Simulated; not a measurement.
# Zn4Fe4Sb4, PBE: a self-consistent calculation at fixed positions

Program: an electronic-structure code (development build), plane waves with its own PAW datasets. The cell is disordered. It was generated, and needn't be a real material.

## Input

Lengths are in Å, energies in eV and positions fractional. Keys for the starting density, mixing and convergence are left out.

```yaml
crystal:
  lattice:
    - [5.207176, 0.376284, 0.062403]
    - [0.295354, 5.514357, -0.609226]
    - [0.123802, -0.246401, 6.463586]
  atoms:
    - { symbol: Zn, position: [0.06763, 0.714335, 0.153008] }
    - { symbol: Zn, position: [0.389741, 0.3104, 0.818055] }
    - { symbol: Zn, position: [0.065695, 0.577491, 0.705231] }
    - { symbol: Zn, position: [0.83721, 0.432011, 0.415528] }
    - { symbol: Fe, position: [0.530042, 0.126309, 0.447187] }
    - { symbol: Fe, position: [0.401695, 0.640645, 0.395817] }
    - { symbol: Fe, position: [0.658314, 0.817051, 0.681635] }
    - { symbol: Fe, position: [0.777781, 0.135084, 0.107363] }
    - { symbol: Sb, position: [0.227151, 0.280377, 0.18132] }
    - { symbol: Sb, position: [0.61539, 0.709713, 0.050822] }
    - { symbol: Sb, position: [0.856406, 0.213281, 0.73133] }
    - { symbol: Sb, position: [0.225964, 0.933263, 0.879264] }
kpoints:
  mp_grid: { grid: [4, 4, 3], shift: [0.0, 0.5, 0.5] }
magnetization:
  spin_polarized: false
scf:
  occupations: { method: fermi_dirac }
  lower_state_search: "off"
hamiltonian:
  pseudopotentials: { kind: paw }
  xc: pbe
basis:
  ecutwfc: 420
```

## Result

- Free energy: -57123.9349 eV per cell, -4760.3279 eV per atom (its zero depends on the PAW datasets)
- Energy extrapolated to zero smearing: -57123.6847 eV per cell
- Valence electrons: 172
- k-points at the start of the run: 24
- Spin: not polarised

Electrons near each atom are the smooth valence density's integral over a sphere (radii in Å: Zn 1.40, Fe 1.40, Sb 1.40). The spheres may overlap, only waves up to 11 Å⁻¹ are summed, and the values aren't ionic charges.

| Atom | Electrons |
|---|---|
| Zn 1 | 11.76 |
| Zn 2 | 11.87 |
| Zn 3 | 11.93 |
| Zn 4 | 11.81 |
| Fe 5 | 15.75 |
| Fe 6 | 15.76 |
| Fe 7 | 15.98 |
| Fe 8 | 15.89 |
| Sb 9 | 13.63 |
| Sb 10 | 13.46 |
| Sb 11 | 13.60 |
| Sb 12 | 13.79 |

Long-wave Fourier components of the smooth valence density, as its integral over the cell times exp(-iG·r), in electrons:

| h k l | d, Å | Re | Im |
|---|---|---|---|
| 0 0 1 | 6.393 | 3.76 | 2.30 |
| 0 1 0 | 5.450 | -0.24 | -2.93 |
| 1 0 0 | 5.176 | -12.2 | 7.61 |
| 0 1 -1 | 4.496 | 17.2 | -6.64 |
| 1 0 1 | 4.119 | 9.91 | -4.41 |
| 1 1 0 | 4.021 | -4.64 | 6.08 |
| 1 0 -1 | 3.933 | 18.0 | -11.7 |
| 0 1 1 | 3.869 | 9.60 | 9.83 |
| 1 -1 0 | 3.533 | -15.7 | 15.2 |
| 1 1 -1 | 3.524 | 4.43 | 8.08 |
| 1 1 1 | 3.294 | 9.60 | -9.28 |
| 1 -1 1 | 3.278 | 20.4 | -0.59 |
| 0 0 2 | 3.196 | -11.7 | -5.91 |
| 0 1 -2 | 2.959 | -1.57 | 11.5 |

This state isn't known to be the ground state.
